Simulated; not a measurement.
# RhLiO2, r2SCAN with spin-orbit coupling: a self-consistent calculation at fixed positions

Program: an electronic-structure code (development build), plane waves with its own PAW datasets. The cell matches entry 1008161 of the Crystallography Open Database, at 0.995 times its volume per atom.

## Input

Lengths are in Å, energies in eV and positions fractional. Keys for the starting density, mixing and convergence are left out.

```yaml
crystal:
  lattice:
    - [3.015172, 0.0, 0.0]
    - [-1.507586, 2.611219, 0.0]
    - [-1.507586, 0.870406, 4.75905]
  atoms:
    - { symbol: Rh, position: [0.0, 0.0, 0.0], spin: 1, spin_axis: [-0.2975, 0.17176, 0.93914] }
    - { symbol: Li, position: [0.5, 0.5, 0.5] }
    - { symbol: O, position: [0.25, 0.75, 0.75] }
    - { symbol: O, position: [0.75, 0.25, 0.25] }
kpoints:
  mp_grid: { grid: [7, 7, 4], shift: [0.0, 0.0, 0.5] }
magnetization:
  noncollinear: true
  spin_orbit: true
scf:
  occupations: { method: fermi_dirac, width: 0.0203 }
hamiltonian:
  pseudopotentials: { kind: paw_fr }
  xc: r2scan
basis:
  ecutwfc: 500
```

## Result

- Free energy: -7751.0235 eV per cell, -1937.7559 eV per atom (its zero depends on the PAW datasets)
- Energy extrapolated to zero smearing: -7751.0235 eV per cell
- Valence electrons: 32
- k-points at the start of the run: 98
- Spin: spinor wavefunctions, with every site's spin moment under 0.01 μB

Electrons near each atom are the smooth valence density's integral over a sphere (radii in Å: Rh 1.40, Li 1.40, O 0.95). The spheres may overlap, only waves up to 11 Å⁻¹ are summed, and the values aren't ionic charges.

| Atom | Electrons |
|---|---|
| Rh 1 | 16.42 |
| Li 2 | 3.33 |
| O 3 | 5.68 |
| O 4 | 5.68 |

Long-wave Fourier components of the smooth valence density, as its integral over the cell times exp(-iG·r), in electrons:

| h k l | d, Å | Re | Im |
|---|---|---|---|
| 0 0 1 | 4.759 | 11.4 | 0.00 |
| 0 1 0 | 2.569 | 7.52 | 0.00 |
| 1 0 0 | 2.569 | 7.52 | 0.00 |
| 1 -1 -1 | 2.569 | 7.52 | 0.00 |
| 0 1 1 | 2.452 | 2.81 | 0.00 |
| 1 0 -1 | 2.452 | 2.81 | 0.00 |
| 1 -1 0 | 2.452 | 2.81 | 0.00 |
| 0 0 2 | 2.380 | 2.78 | 0.00 |
| 0 1 -1 | 2.107 | 15.2 | 0.00 |
| 1 -1 -2 | 2.107 | 15.2 | 0.00 |
| 1 0 1 | 2.107 | 15.2 | 0.00 |
| 0 1 2 | 1.927 | 4.94 | 0.00 |
| 1 0 -2 | 1.927 | 4.94 | 0.00 |
| 1 -1 1 | 1.927 | 4.94 | 0.00 |

This state isn't known to be the ground state.
